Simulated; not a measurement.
# SnGeLa4, r2SCAN: a self-consistent calculation at fixed positions

Program: an electronic-structure code (development build), plane waves with its own PAW datasets. The cell is a crystal's, with a point defect. It was generated, and needn't be a real material.

## Input

Lengths are in Å, energies in eV and positions fractional. Keys for the starting density, mixing and convergence are left out.

```yaml
crystal:
  lattice:
    - [2.789481, 4.854248, 0.007978]
    - [-2.793607, 4.85663, 0.007415]
    - [0.000701, 0.011069, 6.965735]
  atoms:
    - { symbol: Sn, position: [0.340931, 0.242852, 0.262188] }
    - { symbol: Ge, position: [0.669897, 0.626053, 0.814114] }
    - { symbol: La, position: [0.309713, 0.380468, 0.691481] }
    - { symbol: La, position: [0.709477, 0.619675, 0.302685] }
    - { symbol: La, position: [0.037486, 0.983455, 0.00115] }
    - { symbol: La, position: [0.972488, 0.047591, 0.551009] }
kpoints:
  mp_grid: { grid: [4, 4, 3], shift: [0.5, 0.0, 0.0] }
magnetization:
  spin_polarized: false
scf:
  occupations: { method: fermi_dirac }
  lower_state_search: "off"
hamiltonian:
  pseudopotentials: { kind: paw }
  xc: r2scan
basis:
  ecutwfc: 500
```

## Result

- Free energy: -35403.0847 eV per cell, -5900.5141 eV per atom (its zero depends on the PAW datasets)
- Energy extrapolated to zero smearing: -35402.9802 eV per cell
- Valence electrons: 72
- k-points at the start of the run: 24
- Spin: not polarised

Electrons near each atom are the smooth valence density's integral over a sphere (radii in Å: Sn 1.40, Ge 1.40, La 1.40). The spheres may overlap, only waves up to 11 Å⁻¹ are summed, and the values aren't ionic charges.

| Atom | Electrons |
|---|---|
| Sn 1 | 12.42 |
| Ge 2 | 12.82 |
| La 3 | 8.31 |
| La 4 | 8.27 |
| La 5 | 8.23 |
| La 6 | 8.37 |

Long-wave Fourier components of the smooth valence density, as its integral over the cell times exp(-iG·r), in electrons:

| h k l | d, Å | Re | Im |
|---|---|---|---|
| 0 0 1 | 6.966 | -1.52 | 2.13 |
| 1 1 0 | 4.855 | -5.00 | -7.43 |
| 0 1 0 | 4.842 | -4.50 | -4.06 |
| 1 0 0 | 4.838 | -2.28 | 0.96 |
| 1 1 1 | 3.989 | 6.58 | 3.37 |
| 0 1 1 | 3.978 | -9.03 | 0.43 |
| 1 1 -1 | 3.977 | -3.81 | -13.3 |
| 1 0 1 | 3.977 | -7.59 | 3.96 |
| 0 1 -1 | 3.973 | 9.80 | 12.3 |
| 1 0 -1 | 3.970 | 7.09 | 0.56 |
| 0 0 2 | 3.483 | -15.2 | 5.73 |
| 1 1 2 | 2.834 | 26.7 | -3.70 |
| 0 1 2 | 2.829 | 6.97 | -4.23 |
| 1 0 2 | 2.829 | 6.14 | -5.45 |

This state isn't known to be the ground state.
